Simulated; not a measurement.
# Sn4Pt4, PBE: a self-consistent calculation at fixed positions

Program: an electronic-structure code (development build), plane waves with its own PAW datasets. The cell is a known structure type with other elements put in, then strained and with its atoms displaced. It was generated, and needn't be a real material.

## Input

Lengths are in Å, energies in eV and positions fractional. Keys for the starting density, mixing and convergence are left out.

```yaml
crystal:
  lattice:
    - [5.349512, 0.022048, 0.023839]
    - [0.022048, 5.403753, 0.019347]
    - [0.023839, 0.019347, 5.306942]
  atoms:
    - { symbol: Sn, position: [0.856135, 0.82275, 0.819901] }
    - { symbol: Sn, position: [0.653014, 0.185783, 0.424027] }
    - { symbol: Sn, position: [0.350684, 0.645959, 0.148357] }
    - { symbol: Sn, position: [0.128557, 0.39224, 0.67038] }
    - { symbol: Pt, position: [0.157272, 0.169082, 0.138474] }
    - { symbol: Pt, position: [0.370831, 0.839405, 0.654749] }
    - { symbol: Pt, position: [0.63187, 0.37434, 0.906619] }
    - { symbol: Pt, position: [0.880368, 0.649329, 0.418772] }
kpoints:
  mp_grid: { grid: [4, 4, 4], shift: [0.0, 0.5, 0.0] }
magnetization:
  spin_polarized: false
scf:
  occupations: { method: fermi_dirac }
  lower_state_search: "off"
hamiltonian:
  pseudopotentials: { kind: paw }
  xc: pbe
basis:
  ecutwfc: 420
```

## Result

- Free energy: -74187.9401 eV per cell, -9273.4925 eV per atom (its zero depends on the PAW datasets)
- Energy extrapolated to zero smearing: -74187.8793 eV per cell
- Valence electrons: 128
- k-points at the start of the run: 32
- Spin: not polarised

Electrons near each atom are the smooth valence density's integral over a sphere (radii in Å: Sn 1.40, Pt 1.40). The spheres may overlap, only waves up to 11 Å⁻¹ are summed, and the values aren't ionic charges.

| Atom | Electrons |
|---|---|
| Sn 1 | 12.57 |
| Sn 2 | 12.30 |
| Sn 3 | 12.41 |
| Sn 4 | 12.58 |
| Pt 5 | 16.85 |
| Pt 6 | 17.01 |
| Pt 7 | 17.07 |
| Pt 8 | 17.31 |

Long-wave Fourier components of the smooth valence density, as its integral over the cell times exp(-iG·r), in electrons:

| h k l | d, Å | Re | Im |
|---|---|---|---|
| 0 1 0 | 5.404 | -10.5 | 2.71 |
| 1 0 0 | 5.349 | 0.40 | -1.27 |
| 0 0 1 | 5.307 | -3.30 | 7.87 |
| 1 1 0 | 3.817 | -1.59 | -3.92 |
| 0 1 1 | 3.800 | -10.2 | -11.6 |
| 1 -1 0 | 3.786 | -2.39 | -7.50 |
| 1 0 1 | 3.784 | -10.0 | -10.6 |
| 0 1 -1 | 3.773 | 5.88 | -11.1 |
| 1 0 -1 | 3.751 | -0.30 | -2.51 |
| 1 1 1 | 3.116 | 15.9 | -7.48 |
| 1 -1 1 | 3.084 | 21.0 | -4.79 |
| 1 1 -1 | 3.082 | 19.2 | -4.49 |
| 1 -1 -1 | 3.080 | 21.9 | 7.35 |
| 0 2 0 | 2.702 | -22.3 | 1.55 |

This state isn't known to be the ground state.
